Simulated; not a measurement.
# Ta6P5, a composed functional: a self-consistent calculation at fixed positions

Program: an electronic-structure code (development build), plane waves with its own PAW datasets. The cell is a known structure type with other elements put in, at an estimated volume, with no exact symmetry. It was generated, and needn't be a real material.

## Input

Lengths are in Å, energies in eV and positions fractional. Keys for the starting density, mixing and convergence are left out.

```yaml
crystal:
  lattice:
    - [6.22733769, -0.01510175, 0.05845364]
    - [3.12674837, -5.39703305, 0.01236087]
    - [2.02054689, -0.02339324, -5.65922553]
  atoms:
    - { symbol: Ta, position: [0.930822, 0.672276, 0.19765] }
    - { symbol: Ta, position: [0.416561, 0.667042, 0.755712] }
    - { symbol: Ta, position: [0.112623, 0.322047, 0.760127] }
    - { symbol: Ta, position: [0.596624, 0.304835, 0.251945] }
    - { symbol: P, position: [0.180124, 0.671578, 0.492844] }
    - { symbol: P, position: [0.787818, 0.334705, 0.525683] }
    - { symbol: P, position: [0.353888, 0.325877, 0.995711] }
    - { symbol: P, position: [0.608584, 0.699173, 0.028512] }
    - { symbol: Ta, position: [0.25292, 0.977599, 0.307499] }
    - { symbol: Ta, position: [0.756572, 0.025144, 0.781838] }
    - { symbol: P, position: [0.472041, 0.01853, 0.529864] }
kpoints:
  mp_grid: { grid: [4, 4, 3], shift: [0.0, 0.5, 0.0] }
magnetization:
  spin_polarized: false
scf:
  occupations: { method: fermi_dirac, width: 0.0191 }
  lower_state_search: "off"
hamiltonian:
  pseudopotentials: { kind: paw }
  xc: { exchange: pbe, correlation: pbe }
basis:
  ecutwfc: 420
```

## Result

- Free energy: -63373.1832 eV per cell, -5761.1985 eV per atom (its zero depends on the PAW datasets)
- Energy extrapolated to zero smearing: -63373.1777 eV per cell
- Valence electrons: 103
- k-points at the start of the run: 24
- Spin: not polarised

Electrons near each atom are the smooth valence density's integral over a sphere (radii in Å: Ta 1.40, P 1.39). The spheres may overlap, only waves up to 11 Å⁻¹ are summed, and the values aren't ionic charges.

| Atom | Electrons |
|---|---|
| Ta 1 | 11.06 |
| Ta 2 | 11.44 |
| Ta 3 | 11.28 |
| Ta 4 | 11.31 |
| P 5 | 5.23 |
| P 6 | 5.23 |
| P 7 | 5.38 |
| P 8 | 5.18 |
| Ta 9 | 11.58 |
| Ta 10 | 11.35 |
| P 11 | 5.38 |

Long-wave Fourier components of the smooth valence density, as its integral over the cell times exp(-iG·r), in electrons:

| h k l | d, Å | Re | Im |
|---|---|---|---|
| 0 0 1 | 5.678 | -0.97 | 1.59 |
| 0 1 0 | 5.389 | -0.26 | -1.24 |
| 1 1 0 | 5.170 | 1.34 | 2.79 |
| 1 0 0 | 5.160 | -6.09 | -2.64 |
| 1 1 1 | 4.535 | -4.95 | 5.88 |
| 1 0 1 | 4.508 | 1.62 | 4.75 |
| 0 1 1 | 3.921 | -2.12 | 1.49 |
| 0 1 -1 | 3.896 | -7.92 | 2.55 |
| 1 0 -1 | 3.372 | -1.21 | 5.35 |
| 1 1 -1 | 3.366 | -5.79 | 5.47 |
| 1 2 0 | 3.070 | 3.61 | -0.09 |
| 1 -1 0 | 3.063 | -4.35 | -0.27 |
| 2 1 1 | 3.052 | -6.45 | 0.53 |
| 2 1 0 | 2.942 | -29.6 | 5.69 |

This state isn't known to be the ground state.
